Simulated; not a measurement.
# Sn2O9PbTa2, r2SCAN: a self-consistent calculation at fixed positions

Program: an electronic-structure code (development build), plane waves with its own PAW datasets. The cell is a known structure type with other elements put in, at an estimated volume. It was generated, and needn't be a real material.

## Input

Lengths are in Å, energies in eV and positions fractional. Keys for the starting density, mixing and convergence are left out.

```yaml
crystal:
  lattice:
    - [-2.69701, 2.702412, 0.0]
    - [2.69701, 0.0, 12.537268]
    - [2.69701, 2.702412, 0.0]
  atoms:
    - { symbol: Sn, position: [0.202, 0.404, 0.798] }
    - { symbol: Sn, position: [0.798, 0.596, 0.202] }
    - { symbol: O, position: [0.25, 0.5, 0.25] }
    - { symbol: O, position: [0.5, 0.0, 0.5] }
    - { symbol: Pb, position: [0.0, 0.0, 0.0] }
    - { symbol: O, position: [0.088, 0.176, 0.412] }
    - { symbol: O, position: [0.412, 0.824, 0.088] }
    - { symbol: Ta, position: [0.412, 0.824, 0.588] }
    - { symbol: Ta, position: [0.588, 0.176, 0.412] }
    - { symbol: O, position: [0.324, 0.648, 0.676] }
    - { symbol: O, position: [0.676, 0.352, 0.324] }
    - { symbol: O, position: [0.912, 0.824, 0.588] }
    - { symbol: O, position: [0.588, 0.176, 0.912] }
    - { symbol: O, position: [0.75, 0.5, 0.75] }
kpoints:
  mp_grid: { grid: [5, 2, 5], shift: [0.5, 0.0, 0.5] }
magnetization:
  spin_polarized: false
scf:
  occupations: { method: fermi_dirac }
  lower_state_search: "off"
hamiltonian:
  pseudopotentials: { kind: paw }
  xc: r2scan
basis:
  ecutwfc: 500
```

## Result

- Free energy: -49006.9475 eV per cell, -3500.4963 eV per atom (its zero depends on the PAW datasets)
- Energy extrapolated to zero smearing: -49006.8911 eV per cell
- Valence electrons: 122
- k-points at the start of the run: 18
- Spin: not polarised

Electrons near each atom are the smooth valence density's integral over a sphere (radii in Å: Sn 1.40, O 0.95, Pb 1.40, Ta 1.40). The spheres may overlap, only waves up to 11 Å⁻¹ are summed, and the values aren't ionic charges.

| Atom | Electrons |
|---|---|
| Sn 1 | 11.99 |
| Sn 2 | 11.99 |
| O 3 | 5.66 |
| O 4 | 5.70 |
| Pb 5 | 11.78 |
| O 6 | 5.88 |
| O 7 | 5.88 |
| Ta 8 | 11.97 |
| Ta 9 | 11.97 |
| O 10 | 5.50 |
| O 11 | 5.50 |
| O 12 | 5.88 |
| O 13 | 5.88 |
| O 14 | 5.66 |

Long-wave Fourier components of the smooth valence density, as its integral over the cell times exp(-iG·r), in electrons:

| h k l | d, Å | Re | Im |
|---|---|---|---|
| 0 1 0 | 12.537 | -0.23 | 0.00 |
| 0 2 0 | 6.269 | 7.55 | 0.00 |
| 0 3 0 | 4.179 | -18.3 | 0.00 |
| 0 0 1 | 3.775 | -8.45 | 0.00 |
| 0 1 1 | 3.775 | -8.45 | 0.00 |
| 1 0 0 | 3.775 | -8.45 | 0.00 |
| 1 -1 0 | 3.775 | -8.45 | 0.00 |
| 0 1 -1 | 3.473 | 0.27 | 0.00 |
| 0 2 1 | 3.473 | 0.27 | 0.00 |
| 1 1 0 | 3.473 | 0.27 | 0.00 |
| 1 -2 0 | 3.473 | 0.27 | 0.00 |
| 0 4 0 | 3.134 | -7.80 | 0.00 |
| 0 2 -1 | 3.038 | 24.7 | 0.00 |
| 0 3 1 | 3.038 | 24.7 | 0.00 |

This state isn't known to be the ground state.
